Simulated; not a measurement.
# Li4Be2Si2O8, r2SCAN: a self-consistent calculation at fixed positions

Program: an electronic-structure code (development build), plane waves with its own PAW datasets. The cell is strained, with displaced atoms. It was generated, and needn't be a real material.

## Input

Lengths are in Å, energies in eV and positions fractional. Keys for the starting density, mixing and convergence are left out.

```yaml
crystal:
  lattice:
    - [4.689162, -0.128813, -0.003949]
    - [-0.136244, 4.836231, 0.125817]
    - [-0.040552, 0.156779, 6.013784]
  atoms:
    - { symbol: Li, position: [0.987437, 0.140102, 0.577903] }
    - { symbol: Li, position: [0.496884, 0.847175, 0.067312] }
    - { symbol: Li, position: [0.546465, 0.314747, 0.761911] }
    - { symbol: Li, position: [0.978923, 0.723131, 0.246855] }
    - { symbol: Be, position: [0.518503, 0.317451, 0.218361] }
    - { symbol: Be, position: [0.043327, 0.675232, 0.758925] }
    - { symbol: Si, position: [0.954523, 0.173178, 0.995047] }
    - { symbol: Si, position: [0.507001, 0.838956, 0.504105] }
    - { symbol: O, position: [0.366986, 0.1424, 0.046986] }
    - { symbol: O, position: [0.847799, 0.847104, 0.576486] }
    - { symbol: O, position: [0.425061, 0.153708, 0.456064] }
    - { symbol: O, position: [0.900493, 0.819109, 0.923298] }
    - { symbol: O, position: [0.419405, 0.648102, 0.265427] }
    - { symbol: O, position: [0.907403, 0.351083, 0.762281] }
    - { symbol: O, position: [0.883689, 0.334883, 0.203218] }
    - { symbol: O, position: [0.343005, 0.66007, 0.730406] }
kpoints:
  mp_grid: { grid: [4, 4, 3], shift: [0.5, 0.5, 0.0] }
magnetization:
  spin_polarized: false
scf:
  occupations: { method: gaussian, width: 0.1226 }
  lower_state_search: "off"
hamiltonian:
  pseudopotentials: { kind: paw }
  xc: r2scan
basis:
  ecutwfc: 500
```

## Result

- Free energy: -6850.6482 eV per cell, -428.1655 eV per atom (its zero depends on the PAW datasets)
- Energy extrapolated to zero smearing: -6850.6482 eV per cell
- Valence electrons: 72
- k-points at the start of the run: 24
- Spin: not polarised

Electrons near each atom are the smooth valence density's integral over a sphere (radii in Å: Li 1.40, Be 1.31, Si 1.40, O 0.95). The spheres may overlap, only waves up to 11 Å⁻¹ are summed, and the values aren't ionic charges.

| Atom | Electrons |
|---|---|
| Li 1 | 5.83 |
| Li 2 | 6.09 |
| Li 3 | 4.23 |
| Li 4 | 3.34 |
| Be 5 | 4.46 |
| Be 6 | 6.25 |
| Si 7 | 6.19 |
| Si 8 | 6.38 |
| O 9 | 5.89 |
| O 10 | 6.00 |
| O 11 | 5.93 |
| O 12 | 5.91 |
| O 13 | 5.88 |
| O 14 | 6.02 |
| O 15 | 5.93 |
| O 16 | 5.94 |

Long-wave Fourier components of the smooth valence density, as the integral over the cell of the density times exp(-iG·r), in electrons:

| h k l | d, Å | Re | Im |
|---|---|---|---|
| 0 0 1 | 6.008 | 1.44 | 2.65 |
| 0 1 0 | 4.826 | 2.46 | 0.79 |
| 1 0 0 | 4.684 | -0.25 | 2.12 |
| 0 1 1 | 3.861 | -3.89 | -1.71 |
| 1 0 -1 | 3.704 | 6.22 | -7.42 |
| 1 0 1 | 3.684 | 0.16 | 6.77 |
| 0 1 -1 | 3.671 | 1.46 | -1.59 |
| 1 -1 0 | 3.458 | -1.87 | 0.91 |
| 1 1 0 | 3.272 | -0.43 | -0.08 |
| 1 -1 -1 | 3.052 | -0.36 | -4.77 |
| 0 0 2 | 3.004 | -4.90 | -5.16 |
| 1 -1 1 | 2.945 | -3.76 | -0.52 |
| 1 1 1 | 2.912 | -6.14 | 0.04 |
| 1 1 -1 | 2.836 | 2.90 | -6.20 |

This state isn't known to be the ground state.
